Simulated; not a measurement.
# Hg2YIO4, a composed functional: a self-consistent calculation at fixed positions

Program: an electronic-structure code (development build), plane waves with its own PAW datasets. The cell is a known structure type with other elements put in, at an estimated volume. It was generated, and needn't be a real material.

## Input

Lengths are in Å, energies in eV and positions fractional. Keys for the starting density, mixing and convergence are left out.

```yaml
crystal:
  lattice:
    - [3.813271, 0.0, 0.0]
    - [0.0, 3.813271, 0.0]
    - [0.0, 0.0, 9.345092]
  atoms:
    - { symbol: Hg, position: [0.5, 0.5, 0.7414] }
    - { symbol: Hg, position: [0.5, 0.5, 0.2586] }
    - { symbol: "Y", position: [0.0, 0.0, 0.0] }
    - { symbol: I, position: [0.0, 0.0, 0.5] }
    - { symbol: O, position: [0.5, 0.0, 0.858] }
    - { symbol: O, position: [0.0, 0.5, 0.858] }
    - { symbol: O, position: [0.5, 0.0, 0.142] }
    - { symbol: O, position: [0.0, 0.5, 0.142] }
kpoints:
  mp_grid: { grid: [5, 5, 2], shift: [0.0, 0.0, 0.5] }
magnetization:
  spin_polarized: false
scf:
  occupations: { method: fermi_dirac }
  lower_state_search: "off"
hamiltonian:
  pseudopotentials: { kind: paw }
  xc: { exchange: { pbe: 0.81, slater: 0.19 }, correlation: pbesol }
basis:
  ecutwfc: 420
```

## Result

- Free energy: -41079.5108 eV per cell, -5134.9389 eV per atom (its zero depends on the PAW datasets)
- Energy extrapolated to zero smearing: -41079.4289 eV per cell
- Valence electrons: 92
- k-points at the start of the run: 6
- Spin: not polarised

Electrons near each atom are the smooth valence density's integral over a sphere (radii in Å: Hg 1.40, Y 1.40, I 1.40, O 0.95). The spheres may overlap, only waves up to 11 Å⁻¹ are summed, and the values aren't ionic charges.

| Atom | Electrons |
|---|---|
| Hg 1 | 18.57 |
| Hg 2 | 18.57 |
| Y 3 | 9.06 |
| I 4 | 14.99 |
| O 5 | 5.60 |
| O 6 | 5.60 |
| O 7 | 5.60 |
| O 8 | 5.60 |

Long-wave Fourier components of the smooth valence density, as its integral over the cell times exp(-iG·r), in electrons:

| h k l | d, Å | Re | Im |
|---|---|---|---|
| 0 0 1 | 9.345 | 6.68 | 0.00 |
| 0 0 2 | 4.673 | -15.6 | 0.00 |
| 0 1 0 | 3.813 | -10.4 | 0.00 |
| 1 0 0 | 3.813 | -10.4 | 0.00 |
| 0 1 1 | 3.531 | -3.61 | 0.00 |
| 0 1 -1 | 3.531 | -3.61 | 0.00 |
| 1 0 1 | 3.531 | -3.61 | 0.00 |
| 1 0 -1 | 3.531 | -3.61 | 0.00 |
| 0 0 3 | 3.115 | -17.1 | 0.00 |
| 0 1 2 | 2.954 | 39.6 | 0.00 |
| 0 1 -2 | 2.954 | 39.6 | 0.00 |
| 1 0 2 | 2.954 | 39.6 | 0.00 |
| 1 0 -2 | 2.954 | 39.6 | 0.00 |
| 1 1 0 | 2.696 | 19.9 | 0.00 |

This state isn't known to be the ground state.
